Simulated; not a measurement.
# Lu2Pd4O8Li2, r2SCAN: a self-consistent calculation at fixed positions

Program: an electronic-structure code (development build), plane waves with its own PAW datasets. The cell is a slab in vacuum. It was generated, and needn't be a real material.

## Input

Lengths are in Å, energies in eV and positions fractional. Keys for the starting density, mixing and convergence are left out.

```yaml
crystal:
  lattice:
    - [6.840913, 0.0, 0.0]
    - [-0.257889, 6.610543, 0.0]
    - [0.0, 0.0, 16.299903]
  atoms:
    - { symbol: Lu, position: [0.26511, 0.255126, 0.218265] }
    - { symbol: Lu, position: [0.762509, 0.769137, 0.220688] }
    - { symbol: Pd, position: [0.99364, 0.987566, 0.091138] }
    - { symbol: Pd, position: [0.490115, 0.004666, 0.092902] }
    - { symbol: Pd, position: [0.530288, 0.501091, 0.09399] }
    - { symbol: Pd, position: [0.001742, 0.51611, 0.090561] }
    - { symbol: O, position: [0.249029, 0.994715, 0.156839] }
    - { symbol: O, position: [0.509949, 0.276038, 0.161941] }
    - { symbol: O, position: [0.251996, 0.553322, 0.158431] }
    - { symbol: O, position: [0.957599, 0.259557, 0.150147] }
    - { symbol: O, position: [0.776891, 0.026408, 0.03666] }
    - { symbol: O, position: [0.049401, 0.742278, 0.033707] }
    - { symbol: O, position: [0.757517, 0.432892, 0.044446] }
    - { symbol: O, position: [0.488949, 0.742486, 0.02969] }
    - { symbol: Li, position: [0.74827, 0.263557, 0.213378] }
    - { symbol: Li, position: [0.264738, 0.765023, 0.219839] }
kpoints:
  mp_grid: { grid: [3, 3, 1], shift: [0.0, 0.0, 0.0] }
magnetization:
  spin_polarized: false
scf:
  occupations: { method: fermi_dirac }
  lower_state_search: "off"
hamiltonian:
  pseudopotentials: { kind: paw }
  xc: r2scan
basis:
  ecutwfc: 500
```

## Result

- Free energy: -62378.3204 eV per cell, -3898.6450 eV per atom (its zero depends on the PAW datasets)
- Energy extrapolated to zero smearing: -62378.1763 eV per cell
- Valence electrons: 176
- k-points at the start of the run: 5
- Spin: not polarised

Electrons near each atom are the smooth valence density's integral over a sphere (radii in Å: Lu 1.40, Pd 1.40, O 0.95, Li 1.40). The spheres may overlap, only waves up to 11 Å⁻¹ are summed, and the values aren't ionic charges.

| Atom | Electrons |
|---|---|
| Lu 1 | 23.48 |
| Lu 2 | 22.54 |
| Pd 3 | 18.04 |
| Pd 4 | 17.45 |
| Pd 5 | 18.02 |
| Pd 6 | 18.11 |
| O 7 | 5.84 |
| O 8 | 5.91 |
| O 9 | 5.72 |
| O 10 | 5.74 |
| O 11 | 5.61 |
| O 12 | 5.68 |
| O 13 | 5.66 |
| O 14 | 5.52 |
| Li 15 | 3.72 |
| Li 16 | 3.84 |

Long-wave Fourier components of the smooth valence density, as its integral over the cell times exp(-iG·r), in electrons:

| h k l | d, Å | Re | Im |
|---|---|---|---|
| 0 0 1 | 16.300 | 106 | -117 |
| 0 0 2 | 8.150 | -9.19 | -113 |
| 1 0 0 | 6.836 | 0.37 | 2.31 |
| 0 1 0 | 6.611 | 0.99 | 1.39 |
| 1 0 1 | 6.304 | -2.71 | 6.42 |
| 1 0 -1 | 6.304 | 5.64 | 4.57 |
| 0 1 1 | 6.126 | -5.12 | 3.66 |
| 0 1 -1 | 6.126 | 4.88 | 5.36 |
| 0 0 3 | 5.433 | -41.8 | -38.6 |
| 1 0 2 | 5.237 | 0.68 | 12.0 |
| 1 0 -2 | 5.237 | 5.42 | 12.7 |
| 0 1 2 | 5.134 | -5.47 | 12.4 |
| 0 1 -2 | 5.134 | 3.38 | 11.1 |
| 1 -1 0 | 4.847 | 29.3 | -6.10 |

This state isn't known to be the ground state.
